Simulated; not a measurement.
# K4Se8Nb4, PBE: a self-consistent calculation at fixed positions

Program: an electronic-structure code (development build), plane waves with its own PAW datasets. The cell is strained, with displaced atoms. It was generated, and needn't be a real material.

## Input

Lengths are in Å, energies in eV and positions fractional. Keys for the starting density, mixing and convergence are left out.

```yaml
crystal:
  lattice:
    - [5.076032, 2.888079, -0.009071]
    - [-1.735257, 2.962985, 0.006638]
    - [-0.038458, 0.015326, 17.32708]
  atoms:
    - { symbol: K, position: [0.001809, 0.976702, 0.001656] }
    - { symbol: K, position: [0.528806, 0.561268, 0.000562] }
    - { symbol: K, position: [0.998514, 0.981384, 0.497047] }
    - { symbol: K, position: [0.491194, 0.513814, 0.511438] }
    - { symbol: Se, position: [0.170206, 0.507821, 0.155558] }
    - { symbol: Se, position: [0.686155, 0.998298, 0.150392] }
    - { symbol: Se, position: [0.341409, 0.977468, 0.653464] }
    - { symbol: Se, position: [0.854778, 0.475048, 0.666696] }
    - { symbol: Se, position: [0.154093, 0.509244, 0.34456] }
    - { symbol: Se, position: [0.674523, 0.983424, 0.348173] }
    - { symbol: Se, position: [0.366937, 0.016477, 0.844875] }
    - { symbol: Se, position: [0.817342, 0.545851, 0.860571] }
    - { symbol: Nb, position: [0.014349, 0.001721, 0.262955] }
    - { symbol: Nb, position: [0.550625, 0.50613, 0.257864] }
    - { symbol: Nb, position: [0.00543, 0.001546, 0.74676] }
    - { symbol: Nb, position: [0.503607, 0.529956, 0.741104] }
kpoints:
  mp_grid: { grid: [3, 5, 1], shift: [0.0, 0.0, 0.5] }
magnetization:
  spin_polarized: false
scf:
  occupations: { method: fermi_dirac }
  lower_state_search: "off"
hamiltonian:
  pseudopotentials: { kind: paw }
  xc: pbe
basis:
  ecutwfc: 420
```

## Result

- Free energy: -68123.8472 eV per cell, -4257.7404 eV per atom (its zero depends on the PAW datasets)
- Energy extrapolated to zero smearing: -68123.8265 eV per cell
- Valence electrons: 216
- k-points at the start of the run: 8
- Spin: not polarised

Electrons near each atom are the smooth valence density's integral over a sphere (radii in Å: K 1.40, Se 1.40, Nb 1.40). The spheres may overlap, only waves up to 11 Å⁻¹ are summed, and the values aren't ionic charges.

| Atom | Electrons |
|---|---|
| K 1 | 7.89 |
| K 2 | 7.90 |
| K 3 | 7.89 |
| K 4 | 7.90 |
| Se 5 | 15.08 |
| Se 6 | 15.15 |
| Se 7 | 15.42 |
| Se 8 | 15.55 |
| Se 9 | 15.44 |
| Se 10 | 15.47 |
| Se 11 | 15.17 |
| Se 12 | 15.10 |
| Nb 13 | 11.67 |
| Nb 14 | 11.47 |
| Nb 15 | 11.57 |
| Nb 16 | 11.61 |

Long-wave Fourier components of the smooth valence density, as its integral over the cell times exp(-iG·r), in electrons:

| h k l | d, Å | Re | Im |
|---|---|---|---|
| 0 0 1 | 17.327 | -0.41 | 0.37 |
| 0 0 2 | 8.664 | -57.4 | 1.80 |
| 1 0 0 | 5.840 | 0.79 | 6.48 |
| 0 0 3 | 5.776 | 8.52 | -0.03 |
| 1 0 -1 | 5.539 | -3.81 | 10.8 |
| 1 0 1 | 5.529 | 0.60 | -0.92 |
| 1 0 -2 | 4.849 | 3.57 | 0.06 |
| 1 0 2 | 4.836 | -5.68 | -0.83 |
| 0 0 4 | 4.332 | -16.9 | 2.33 |
| 1 0 -3 | 4.113 | 5.98 | 3.20 |
| 1 0 3 | 4.100 | 4.11 | -1.48 |
| 1 0 -4 | 3.484 | 5.23 | -6.44 |
| 1 0 4 | 3.474 | -1.17 | 4.48 |
| 0 0 5 | 3.465 | -17.4 | 3.71 |

This state isn't known to be the ground state.
